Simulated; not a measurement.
# CrCaF6, r2SCAN +U: a self-consistent calculation at fixed positions

Program: an electronic-structure code (development build), plane waves with its own PAW datasets. The cell is strained, with displaced atoms. It was generated, and needn't be a real material.

## Input

Lengths are in Å, energies in eV and positions fractional. Keys for the starting density, mixing and convergence are left out.

```yaml
crystal:
  lattice:
    - [2.704239, 4.678439, 0.002373]
    - [-2.713595, 4.683841, 0.007592]
    - [-0.001496, -3.115673, 4.782487]
  atoms:
    - { symbol: Cr, position: [0.005689, 0.993477, 0.957577] }
    - { symbol: Ca, position: [0.485607, 0.538769, 0.48262] }
    - { symbol: F, position: [0.211467, 0.59647, 0.753477] }
    - { symbol: F, position: [0.942067, 0.21939, 0.799276] }
    - { symbol: F, position: [0.627412, 0.955482, 0.786934] }
    - { symbol: F, position: [0.782292, 0.349954, 0.205487] }
    - { symbol: F, position: [0.115966, 0.7985, 0.273284] }
    - { symbol: F, position: [0.377069, 0.095267, 0.265221] }
kpoints:
  mp_grid: { grid: [4, 4, 4], shift: [0.0, 0.0, 0.5] }
magnetization:
  spin_polarized: true
scf:
  occupations: { method: fermi_dirac }
hamiltonian:
  pseudopotentials: { kind: paw }
  xc: r2scan
  hubbard:
    projectors: atomic
    sites: [{ species: Cr, l: d, u: 3.54, j: 0.76 }]
basis:
  ecutwfc: 500
```

## Result

- Free energy: -10067.7160 eV per cell, -1258.4645 eV per atom (its zero depends on the PAW datasets)
- Energy extrapolated to zero smearing: -10067.7148 eV per cell
- Valence electrons: 66
- k-points at the start of the run: 32
- Spin: collinear
- Total spin moment of the cell: about 2.0 μB

Electrons near each atom are the smooth valence density's integral over a sphere (radii in Å: Cr 1.40, Ca 1.40, F 0.96). The spheres may overlap, only waves up to 11 Å⁻¹ are summed, and the values aren't ionic charges. The spin moments are the program's own, from other spheres that don't overlap.

| Atom | Electrons | Spin moment, μB |
|---|---|---|
| Cr 1 | 14.31 | 1.56 |
| Ca 2 | 8.57 | 0.00 |
| F 3 | 6.69 | -0.01 |
| F 4 | 6.78 | -0.01 |
| F 5 | 6.72 | 0.00 |
| F 6 | 6.70 | -0.02 |
| F 7 | 6.74 | -0.02 |
| F 8 | 6.68 | -0.01 |

Eigenvalues of the Hubbard occupation matrices (spin up; spin down):

- Cr 1 3d: 0.41 0.46 0.48 0.97 0.97; 0.18 0.20 0.28 0.42 0.43

Long-wave Fourier components of the smooth valence density, as its integral over the cell times exp(-iG·r), in electrons:

| h k l | d, Å | Re | Im |
|---|---|---|---|
| 0 0 1 | 4.786 | 7.23 | 1.74 |
| 0 1 0 | 4.465 | 9.48 | -1.29 |
| 1 0 0 | 4.453 | 8.19 | -2.89 |
| 1 1 -1 | 4.448 | 10.7 | -0.15 |
| 1 1 0 | 3.925 | 20.4 | 0.24 |
| 1 0 -1 | 3.925 | 20.4 | -0.30 |
| 0 1 -1 | 3.923 | 18.1 | -6.30 |
| 0 1 1 | 2.855 | 11.9 | -2.31 |
| 1 0 1 | 2.849 | 11.9 | 7.98 |
| 1 1 -2 | 2.845 | 11.8 | -6.59 |
| 1 -1 0 | 2.709 | -1.78 | 2.16 |
| 1 2 -1 | 2.707 | -2.05 | -4.43 |
| 2 1 -1 | 2.702 | 0.79 | -2.92 |
| 1 1 1 | 2.450 | -1.27 | -1.90 |

This state isn't known to be the ground state.
